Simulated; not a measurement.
# F6TiRb2K, PBE: a self-consistent calculation at fixed positions

Program: an electronic-structure code (development build), plane waves with its own PAW datasets. The cell is a slab in vacuum. It was generated, and needn't be a real material.

## Input

Lengths are in Å, energies in eV and positions fractional. Keys for the starting density, mixing and convergence are left out.

```yaml
crystal:
  lattice:
    - [6.446161, 0.0, 0.0]
    - [3.188895, 5.557946, 0.0]
    - [0.0, 0.0, 18.15928]
  atoms:
    - { symbol: F, position: [0.339657, 0.360848, 0.118412] }
    - { symbol: F, position: [0.063978, 0.495621, 0.24371] }
    - { symbol: F, position: [0.071647, 0.058805, 0.246064] }
    - { symbol: F, position: [0.35477, 0.907184, 0.112483] }
    - { symbol: F, position: [0.489955, 0.073137, 0.244676] }
    - { symbol: F, position: [0.930147, 0.337605, 0.118393] }
    - { symbol: Ti, position: [0.195777, 0.213814, 0.181657] }
    - { symbol: Rb, position: [0.5292, 0.535421, 0.248842] }
    - { symbol: Rb, position: [0.871549, 0.873853, 0.10981] }
    - { symbol: K, position: [0.540181, 0.543034, 0.042676] }
kpoints:
  mp_grid: { grid: [3, 3, 1], shift: [0.5, 0.0, 0.0] }
magnetization:
  spin_polarized: false
scf:
  occupations: { method: fermi_dirac }
  lower_state_search: "off"
hamiltonian:
  pseudopotentials: { kind: paw }
  xc: pbe
basis:
  ecutwfc: 420
```

## Result

- Free energy: -15434.4362 eV per cell, -1543.4436 eV per atom (its zero depends on the PAW datasets)
- Energy extrapolated to zero smearing: -15434.3213 eV per cell
- Valence electrons: 81
- k-points at the start of the run: 5
- Spin: not polarised

Electrons near each atom are the smooth valence density's integral over a sphere (radii in Å: F 0.96, Ti 1.40, Rb 1.40, K 1.40). The spheres may overlap, only waves up to 11 Å⁻¹ are summed, and the values aren't ionic charges.

| Atom | Electrons |
|---|---|
| F 1 | 6.71 |
| F 2 | 6.68 |
| F 3 | 6.68 |
| F 4 | 6.69 |
| F 5 | 6.67 |
| F 6 | 6.73 |
| Ti 7 | 11.61 |
| Rb 8 | 7.43 |
| Rb 9 | 7.43 |
| K 10 | 7.87 |

Long-wave Fourier components of the smooth valence density, as the integral over the cell of the density times exp(-iG·r), in electrons:

| h k l | d, Å | Re | Im |
|---|---|---|---|
| 0 0 1 | 18.159 | 36.3 | -62.3 |
| 0 0 2 | 9.080 | -25.3 | -42.4 |
| 0 0 3 | 6.053 | -21.8 | 2.11 |
| 1 0 0 | 5.591 | -1.78 | -15.4 |
| 1 1 0 | 5.561 | -7.18 | -11.5 |
| 0 1 0 | 5.558 | -3.10 | -14.0 |
| 1 0 1 | 5.344 | -17.7 | -6.62 |
| 1 0 -1 | 5.344 | 11.8 | -2.68 |
| 1 1 1 | 5.318 | -8.65 | 4.09 |
| 1 1 -1 | 5.318 | 8.03 | -15.4 |
| 0 1 1 | 5.315 | -17.5 | -4.31 |
| 0 1 -1 | 5.315 | 10.4 | -3.11 |
| 1 0 2 | 4.761 | -15.9 | 9.71 |
| 1 0 -2 | 4.761 | 3.03 | 13.3 |

This state isn't known to be the ground state.
